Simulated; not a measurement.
# Ca2Ti2Si2S10, a composed functional: a self-consistent calculation at fixed positions

Program: an electronic-structure code (development build), plane waves with its own PAW datasets. The cell is a known structure type with other elements put in, at an estimated volume. It was generated, and needn't be a real material.

## Input

Lengths are in Å, energies in eV and positions fractional. Keys for the starting density, mixing and convergence are left out.

```yaml
crystal:
  lattice:
    - [-8.488448, 0.0, 0.0]
    - [-1.579177, -5.24491, 3.623224]
    - [-1.579177, 5.24491, 3.623224]
  atoms:
    - { symbol: Ca, position: [0.75, 0.8309, 0.6691] }
    - { symbol: Ca, position: [0.25, 0.1691, 0.3309] }
    - { symbol: Ti, position: [0.5, 0.5, 0.0] }
    - { symbol: Ti, position: [0.0, 0.5, 0.0] }
    - { symbol: Si, position: [0.25, 0.8172, 0.6828] }
    - { symbol: Si, position: [0.75, 0.1828, 0.3172] }
    - { symbol: S, position: [0.25, 0.429, 0.071] }
    - { symbol: S, position: [0.75, 0.571, 0.929] }
    - { symbol: S, position: [0.0907, 0.1174, 0.7508] }
    - { symbol: S, position: [0.4093, 0.7492, 0.3826] }
    - { symbol: S, position: [0.9093, 0.8826, 0.2492] }
    - { symbol: S, position: [0.5907, 0.2508, 0.6174] }
    - { symbol: S, position: [0.6183, 0.1881, 0.1083] }
    - { symbol: S, position: [0.8817, 0.3917, 0.3119] }
    - { symbol: S, position: [0.3817, 0.8119, 0.8917] }
    - { symbol: S, position: [0.1183, 0.6083, 0.6881] }
kpoints:
  mp_grid: { grid: [3, 3, 3], shift: [0.0, 0.0, 0.0] }
magnetization:
  spin_polarized: false
scf:
  occupations: { method: fermi_dirac, width: 0.0383 }
  lower_state_search: "off"
hamiltonian:
  pseudopotentials: { kind: paw }
  xc: { exchange: { pbe: 0.29, b88: 0.71 }, correlation: lyp }
basis:
  ecutwfc: 420
```

## Result

- Free energy: -19000.7612 eV per cell, -1187.5476 eV per atom (its zero depends on the PAW datasets)
- Energy extrapolated to zero smearing: -19000.7612 eV per cell
- Valence electrons: 112
- k-points at the start of the run: 10
- Spin: not polarised

Electrons near each atom are the smooth valence density's integral over a sphere (radii in Å: Ca 1.40, Ti 1.40, Si 1.40, S 1.32). The spheres may overlap, only waves up to 11 Å⁻¹ are summed, and the values aren't ionic charges.

| Atom | Electrons |
|---|---|
| Ca 1 | 8.39 |
| Ca 2 | 8.39 |
| Ti 3 | 11.29 |
| Ti 4 | 11.29 |
| Si 5 | 5.12 |
| Si 6 | 5.12 |
| S 7 | 5.55 |
| S 8 | 5.55 |
| S 9 | 5.65 |
| S 10 | 5.65 |
| S 11 | 5.65 |
| S 12 | 5.65 |
| S 13 | 5.66 |
| S 14 | 5.66 |
| S 15 | 5.66 |
| S 16 | 5.66 |

Long-wave Fourier components of the smooth valence density, as its integral over the cell times exp(-iG·r), in electrons:

| h k l | d, Å | Re | Im |
|---|---|---|---|
| 0 0 1 | 5.962 | 15.7 | 0.00 |
| 0 1 0 | 5.962 | -15.7 | 0.00 |
| 1 0 1 | 5.728 | -3.55 | 0.00 |
| 1 1 0 | 5.728 | -3.55 | 0.00 |
| 0 1 -1 | 5.245 | -10.1 | 0.00 |
| 1 1 -1 | 4.349 | 1.28 | 0.00 |
| 1 -1 1 | 4.349 | -1.28 | 0.00 |
| 1 0 -1 | 4.123 | 0.49 | 0.00 |
| 1 -1 0 | 4.123 | 0.49 | 0.00 |
| 2 0 1 | 3.897 | 29.8 | 0.00 |
| 2 1 0 | 3.897 | -29.8 | 0.00 |
| 0 1 1 | 3.623 | -34.0 | 0.00 |
| 2 1 1 | 3.419 | 5.44 | 0.00 |
| 1 0 2 | 3.151 | -1.38 | 0.00 |

This state isn't known to be the ground state.
